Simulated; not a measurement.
# Sm2Ru5Ga9, PBE: a self-consistent calculation at fixed positions

Program: an electronic-structure code (development build), plane waves with its own PAW datasets. The cell is strained, with displaced atoms. It was generated, and needn't be a real material.

## Input

Lengths are in Å, energies in eV and positions fractional. Keys for the starting density, mixing and convergence are left out.

```yaml
crystal:
  lattice:
    - [0.15828, 6.3829, -0.086977]
    - [6.373674, 0.15828, 0.049318]
    - [3.211885, 3.365985, -6.658093]
  atoms:
    - { symbol: Sm, position: [0.474174, 0.01079, 0.006306] }
    - { symbol: Sm, position: [0.05071, 0.542379, 0.975954] }
    - { symbol: Ru, position: [0.129455, 0.244016, 0.628796] }
    - { symbol: Ru, position: [0.828609, 0.871023, 0.357452] }
    - { symbol: Ru, position: [0.76038, 0.287811, 0.475974] }
    - { symbol: Ru, position: [0.246779, 0.726488, 0.505746] }
    - { symbol: Ru, position: [0.530874, 0.490805, 0.000668] }
    - { symbol: Ga, position: [0.47147, 0.455504, 0.700071] }
    - { symbol: Ga, position: [0.467949, 0.880129, 0.687762] }
    - { symbol: Ga, position: [0.87584, 0.839433, 0.694356] }
    - { symbol: Ga, position: [0.876389, 0.451188, 0.711896] }
    - { symbol: Ga, position: [0.58743, 0.176624, 0.263079] }
    - { symbol: Ga, position: [0.515341, 0.552356, 0.322874] }
    - { symbol: Ga, position: [0.153647, 0.570948, 0.302093] }
    - { symbol: Ga, position: [0.102612, 0.115019, 0.313882] }
    - { symbol: Ga, position: [0.97545, 0.037344, 0.010596] }
kpoints:
  mp_grid: { grid: [3, 3, 3], shift: [0.5, 0.0, 0.5] }
magnetization:
  spin_polarized: false
scf:
  occupations: { method: fermi_dirac }
  lower_state_search: "off"
hamiltonian:
  pseudopotentials: { kind: paw }
  xc: pbe
basis:
  ecutwfc: 420
```

## Result

- Free energy: -79923.6805 eV per cell, -4995.2300 eV per atom (its zero depends on the PAW datasets)
- Energy extrapolated to zero smearing: -79922.8687 eV per cell
- Valence electrons: 229
- k-points at the start of the run: 14
- Spin: not polarised

Electrons near each atom are the smooth valence density's integral over a sphere (radii in Å: Sm 1.40, Ru 1.40, Ga 1.40). The spheres may overlap, only waves up to 11 Å⁻¹ are summed, and the values aren't ionic charges.

| Atom | Electrons |
|---|---|
| Sm 1 | 13.77 |
| Sm 2 | 13.80 |
| Ru 3 | 15.35 |
| Ru 4 | 15.33 |
| Ru 5 | 15.18 |
| Ru 6 | 15.40 |
| Ru 7 | 15.18 |
| Ga 8 | 12.31 |
| Ga 9 | 12.14 |
| Ga 10 | 12.38 |
| Ga 11 | 12.99 |
| Ga 12 | 12.30 |
| Ga 13 | 12.52 |
| Ga 14 | 12.40 |
| Ga 15 | 12.55 |
| Ga 16 | 12.21 |

Long-wave Fourier components of the smooth valence density, as its integral over the cell times exp(-iG·r), in electrons:

| h k l | d, Å | Re | Im |
|---|---|---|---|
| 0 0 1 | 6.637 | -23.5 | -1.46 |
| 1 0 1 | 5.812 | -11.3 | 2.52 |
| 0 1 0 | 5.779 | -12.6 | -2.78 |
| 0 1 1 | 5.703 | -2.78 | -12.9 |
| 1 0 0 | 5.684 | 2.79 | 2.84 |
| 1 1 1 | 4.622 | 6.95 | -15.1 |
| 1 -1 0 | 4.397 | 1.02 | 10.1 |
| 1 1 2 | 3.808 | 3.85 | 7.22 |
| 1 1 0 | 3.778 | 20.1 | 6.85 |
| 1 -1 1 | 3.719 | 5.38 | -12.0 |
| 1 0 2 | 3.684 | -3.40 | -2.23 |
| 0 1 -1 | 3.663 | 7.16 | 6.92 |
| 1 -1 -1 | 3.613 | 2.52 | -7.60 |
| 0 1 2 | 3.605 | -4.58 | -3.87 |

This state isn't known to be the ground state.
